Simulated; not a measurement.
# F6NaTlRh, a composed functional: a self-consistent calculation at fixed positions

Program: an electronic-structure code (development build), plane waves with its own PAW datasets. The cell is a crystal's, with a point defect. It was generated, and needn't be a real material.

## Input

Lengths are in Å, energies in eV and positions fractional. Keys for the starting density, mixing and convergence are left out.

```yaml
crystal:
  lattice:
    - [-0.152928, 4.257006, 4.490428]
    - [3.973025, 0.05561, 4.281891]
    - [3.98957, 4.065013, 0.039065]
  atoms:
    - { symbol: F, position: [0.768165, 0.243623, 0.229345] }
    - { symbol: F, position: [0.239878, 0.773048, 0.227382] }
    - { symbol: F, position: [0.22889, 0.762852, 0.765906] }
    - { symbol: F, position: [0.767858, 0.227125, 0.778814] }
    - { symbol: F, position: [0.238396, 0.227239, 0.774576] }
    - { symbol: F, position: [0.767167, 0.766727, 0.229186] }
    - { symbol: Na, position: [0.498198, 0.502413, 0.504304] }
    - { symbol: Tl, position: [0.751895, 0.757097, 0.748049] }
    - { symbol: Rh, position: [0.011296, 0.997296, 0.99918] }
kpoints:
  mp_grid: { grid: [2, 2, 2], shift: [0, 0, 0] }
magnetization:
  spin_polarized: false
scf:
  occupations: { method: fermi_dirac }
hamiltonian:
  pseudopotentials: { kind: paw }
  xc:
    exchange: pbe
    correlation: pbe
    exx: [{ coeff: 0.219, omega: 0.838 }, { coeff: 0.047 }]
basis:
  ecutwfc: 420
```

## Result

The hybrid ran on the mesh above. Its free energy and density were then corrected to a 4×4×4 mesh, by adding the change that a PBE run showed between the two meshes.

- Free energy: -24185.9516 eV per cell, -2687.3280 eV per atom (its zero depends on the PAW datasets)
- Valence electrons: 81
- k-points at the start of the run: 8
- Spin: not polarised

Electrons near each atom are the smooth valence density's integral over a sphere (radii in Å: F 0.96, Na 1.40, Tl 1.40, Rh 1.40). The spheres may overlap, only waves up to 11 Å⁻¹ are summed, and the values aren't ionic charges.

| Atom | Electrons |
|---|---|
| F 1 | 6.72 |
| F 2 | 6.73 |
| F 3 | 6.73 |
| F 4 | 6.72 |
| F 5 | 6.68 |
| F 6 | 6.66 |
| Na 7 | 8.50 |
| Tl 8 | 11.04 |
| Rh 9 | 16.76 |

Long-wave Fourier components of the smooth valence density, as its integral over the cell times exp(-iG·r), in electrons:

| h k l | d, Å | Re | Im |
|---|---|---|---|
| 1 0 0 | 5.037 | 10.0 | 8.82 |
| 1 1 1 | 4.794 | 8.37 | -10.1 |
| 0 0 1 | 4.741 | 11.1 | 9.81 |
| 0 1 0 | 4.724 | 10.4 | 9.93 |
| 1 1 0 | 4.358 | 24.0 | -0.68 |
| 1 0 1 | 4.127 | 23.9 | -0.49 |
| 0 1 1 | 4.054 | 23.6 | 0.15 |
| 2 1 1 | 3.086 | 13.6 | -0.60 |
| 1 0 -1 | 3.027 | 13.6 | -0.65 |
| 1 -1 0 | 2.939 | 13.2 | -0.96 |
| 0 1 -1 | 2.914 | 13.5 | -1.09 |
| 1 2 1 | 2.913 | 12.9 | -1.62 |
| 1 1 2 | 2.847 | 12.9 | -0.79 |
| 2 1 0 | 2.679 | 1.74 | -7.32 |

This state isn't known to be the ground state.
